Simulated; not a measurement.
# Ir5Ce, PBE: a self-consistent calculation at fixed positions

Program: an electronic-structure code (development build), plane waves with its own PAW datasets. The cell is disordered. It was generated, and needn't be a real material.

## Input

Lengths are in Å, energies in eV and positions fractional. Keys for the starting density, mixing and convergence are left out.

```yaml
crystal:
  lattice:
    - [5.063654, 0.336037, -0.100486]
    - [0.699474, 4.363385, 0.280016]
    - [1.124223, 0.312127, 4.994328]
  atoms:
    - { symbol: Ir, position: [0.452839, 0.856579, 0.999799] }
    - { symbol: Ir, position: [0.211056, 0.403579, 0.081095] }
    - { symbol: Ce, position: [0.671856, 0.322605, 0.348374] }
    - { symbol: Ir, position: [0.05685, 0.443536, 0.63949] }
    - { symbol: Ir, position: [0.321338, 0.878344, 0.537619] }
    - { symbol: Ir, position: [0.94016, 0.931069, 0.935152] }
kpoints:
  mp_grid: { grid: [4, 4, 4], shift: [0.0, 0.0, 0.0] }
magnetization:
  spin_polarized: false
scf:
  occupations: { method: fermi_dirac }
  lower_state_search: "off"
hamiltonian:
  pseudopotentials: { kind: paw }
  xc: pbe
basis:
  ecutwfc: 420
```

## Result

- Free energy: -66250.9056 eV per cell, -11041.8176 eV per atom (its zero depends on the PAW datasets)
- Energy extrapolated to zero smearing: -66250.7799 eV per cell
- Valence electrons: 97
- k-points at the start of the run: 36
- Spin: not polarised

Electrons near each atom are the smooth valence density's integral over a sphere (radii in Å: Ir 1.40, Ce 1.40). The spheres may overlap, only waves up to 11 Å⁻¹ are summed, and the values aren't ionic charges.

| Atom | Electrons |
|---|---|
| Ir 1 | 16.22 |
| Ir 2 | 16.24 |
| Ce 3 | 9.56 |
| Ir 4 | 16.12 |
| Ir 5 | 16.19 |
| Ir 6 | 16.24 |

Long-wave Fourier components of the smooth valence density, as its integral over the cell times exp(-iG·r), in electrons:

| h k l | d, Å | Re | Im |
|---|---|---|---|
| 0 0 1 | 4.987 | 11.5 | 5.86 |
| 1 0 0 | 4.873 | 6.02 | -22.2 |
| 0 1 0 | 4.289 | 3.08 | 6.12 |
| 1 0 1 | 3.838 | 3.91 | 13.3 |
| 1 1 0 | 3.587 | -6.94 | -5.54 |
| 0 1 1 | 3.457 | 0.63 | 9.80 |
| 1 1 1 | 3.286 | -0.61 | 8.30 |
| 1 0 -1 | 3.215 | -1.53 | -10.5 |
| 0 1 -1 | 3.079 | 14.6 | 0.81 |
| 1 -1 0 | 2.945 | -13.8 | 13.5 |
| 1 1 -1 | 2.643 | -4.76 | 14.0 |
| 1 -1 1 | 2.566 | 14.4 | 8.74 |
| 1 -1 -1 | 2.508 | 17.1 | 14.7 |
| 0 0 2 | 2.494 | 22.3 | -9.70 |

This state isn't known to be the ground state.
